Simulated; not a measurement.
# GaCr3, PBE with spin-orbit coupling: a self-consistent calculation at fixed positions

Program: an electronic-structure code (development build), plane waves with its own PAW datasets. The cell is a known structure type with other elements put in, then strained and with its atoms displaced. It was generated, and needn't be a real material.

## Input

Lengths are in Å, energies in eV and positions fractional. Keys for the starting density, mixing and convergence are left out.

```yaml
crystal:
  lattice:
    - [3.66308, 0.041012, -0.067547]
    - [0.041012, 3.813524, 0.070253]
    - [-0.067547, 0.070253, 3.697157]
  atoms:
    - { symbol: Ga, position: [0.997614, 0.999621, 0.002382] }
    - { symbol: Cr, position: [0.985184, 0.500989, 0.504892], spin: 3, spin_axis: [-0.01826, 0.019, 0.99965] }
    - { symbol: Cr, position: [0.498306, 0.009332, 0.519131], spin: 3, spin_axis: [-0.01826, 0.019, 0.99965] }
    - { symbol: Cr, position: [0.498376, 0.47642, 0.988287], spin: 3, spin_axis: [-0.01826, 0.019, 0.99965] }
kpoints:
  mp_grid: { grid: [5, 5, 5], shift: [0.0, 0.0, 0.5] }
magnetization:
  noncollinear: true
  spin_orbit: true
scf:
  occupations: { method: fermi_dirac }
hamiltonian:
  pseudopotentials: { kind: paw_fr }
  xc: pbe
basis:
  ecutwfc: 420
```

## Result

- Free energy: -13915.9458 eV per cell, -3478.9864 eV per atom (its zero depends on the PAW datasets)
- Energy extrapolated to zero smearing: -13915.8753 eV per cell
- Valence electrons: 55
- k-points at the start of the run: 125
- Spin: spinor wavefunctions
- Total spin moment of the cell: about (-0.1, 0.1, 0.1) μB

Electrons near each atom are the smooth valence density's integral over a sphere (radii in Å: Ga 1.40, Cr 1.40). The spheres may overlap, only waves up to 11 Å⁻¹ are summed, and the values aren't ionic charges. The spin moments are the program's own, under a smooth weight round each atom that overlaps its neighbours', so an atom can show some of a neighbour's spin and they needn't add up to the total.

| Atom | Electrons | Spin moment (x, y, z), μB |
|---|---|---|
| Ga 1 | 12.60 | 0.00, 0.00, 0.00 |
| Cr 2 | 13.66 | -0.71, -0.36, -0.52 |
| Cr 3 | 13.67 | -0.38, 0.43, 0.76 |
| Cr 4 | 13.68 | 0.97, 0.00, -0.13 |

Long-wave Fourier components of the smooth valence density, as its integral over the cell times exp(-iG·r), in electrons:

| h k l | d, Å | Re | Im |
|---|---|---|---|
| 0 1 0 | 3.811 | -0.48 | -2.15 |
| 0 0 1 | 3.693 | -0.51 | 2.25 |
| 1 0 0 | 3.660 | -0.61 | 0.92 |
| 0 1 1 | 2.704 | 0.25 | -0.81 |
| 1 1 0 | 2.671 | -0.15 | 1.20 |
| 1 0 -1 | 2.650 | -0.06 | 0.87 |
| 1 -1 0 | 2.610 | -0.08 | -2.52 |
| 0 1 -1 | 2.603 | -0.02 | -0.80 |
| 1 0 1 | 2.553 | -0.04 | -2.14 |
| 1 -1 -1 | 2.187 | 28.7 | 0.98 |
| 1 1 -1 | 2.165 | 28.6 | 2.20 |
| 1 1 1 | 2.164 | 28.4 | 0.86 |
| 1 -1 1 | 2.080 | 27.5 | -0.35 |
| 0 2 0 | 1.905 | 24.9 | 1.04 |

This state isn't known to be the ground state.
